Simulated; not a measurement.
# Ir2O6Bi2, r2SCAN: a self-consistent calculation at fixed positions

Program: an electronic-structure code (development build), plane waves with its own PAW datasets. The cell is a known structure type with other elements put in, at an estimated volume. It was generated, and needn't be a real material.

## Input

Lengths are in Å, energies in eV and positions fractional. Keys for the starting density, mixing and convergence are left out.

```yaml
crystal:
  lattice:
    - [0.0, 4.02295651, 4.02295651]
    - [4.02295651, 0.0, 4.02295651]
    - [4.02295651, 4.02295651, 0.0]
  atoms:
    - { symbol: Ir, position: [0.0, 0.0, 0.0], spin: 4.0 }
    - { symbol: Ir, position: [0.5, 0.5, 0.5], spin: 4.0 }
    - { symbol: O, position: [0.75, 0.25, 0.25] }
    - { symbol: O, position: [0.25, 0.75, 0.75] }
    - { symbol: O, position: [0.25, 0.75, 0.25] }
    - { symbol: O, position: [0.75, 0.25, 0.75] }
    - { symbol: O, position: [0.25, 0.25, 0.75] }
    - { symbol: O, position: [0.75, 0.75, 0.25] }
    - { symbol: Bi, position: [0.25, 0.25, 0.25] }
    - { symbol: Bi, position: [0.75, 0.75, 0.75] }
kpoints:
  mp_grid: { grid: [4, 4, 4], shift: [0.0, 0.0, 0.0] }
magnetization:
  spin_polarized: true
scf:
  occupations: { method: fermi_dirac, width: 0.0246 }
hamiltonian:
  pseudopotentials: { kind: paw }
  xc: r2scan
basis:
  ecutwfc: 500
```

## Result

- Free energy: -52120.7966 eV per cell, -5212.0797 eV per atom (its zero depends on the PAW datasets)
- Energy extrapolated to zero smearing: -52120.7933 eV per cell
- Valence electrons: 100
- k-points at the start of the run: 8
- Spin: collinear, with every site's spin moment under 0.01 μB

Electrons near each atom are the smooth valence density's integral over a sphere (radii in Å: Ir 1.40, O 0.95, Bi 1.40). The spheres may overlap, only waves up to 11 Å⁻¹ are summed, and the values aren't ionic charges.

| Atom | Electrons |
|---|---|
| Ir 1 | 16.46 |
| Ir 2 | 16.46 |
| O 3 | 5.70 |
| O 4 | 5.70 |
| O 5 | 5.70 |
| O 6 | 5.70 |
| O 7 | 5.70 |
| O 8 | 5.70 |
| Bi 9 | 12.37 |
| Bi 10 | 12.37 |

Long-wave Fourier components of the smooth valence density, as its integral over the cell times exp(-iG·r), in electrons:

| h k l | d, Å | Re | Im |
|---|---|---|---|
| 0 1 1 | 4.023 | 14.9 | 0.00 |
| 1 0 1 | 4.023 | 14.9 | 0.00 |
| 1 1 0 | 4.023 | 14.9 | 0.00 |
| 0 1 -1 | 2.845 | 24.7 | 0.00 |
| 1 0 -1 | 2.845 | 24.7 | 0.00 |
| 1 1 2 | 2.845 | 24.7 | 0.00 |
| 1 2 1 | 2.845 | 24.7 | 0.00 |
| 1 -1 0 | 2.845 | 24.7 | 0.00 |
| 2 1 1 | 2.845 | 24.7 | 0.00 |
| 0 0 2 | 2.323 | -18.3 | 0.00 |
| 0 2 0 | 2.323 | -18.3 | 0.00 |
| 2 0 0 | 2.323 | -18.3 | 0.00 |
| 2 2 2 | 2.323 | -18.3 | 0.00 |
| 0 2 2 | 2.011 | 38.6 | 0.00 |

This state isn't known to be the ground state.
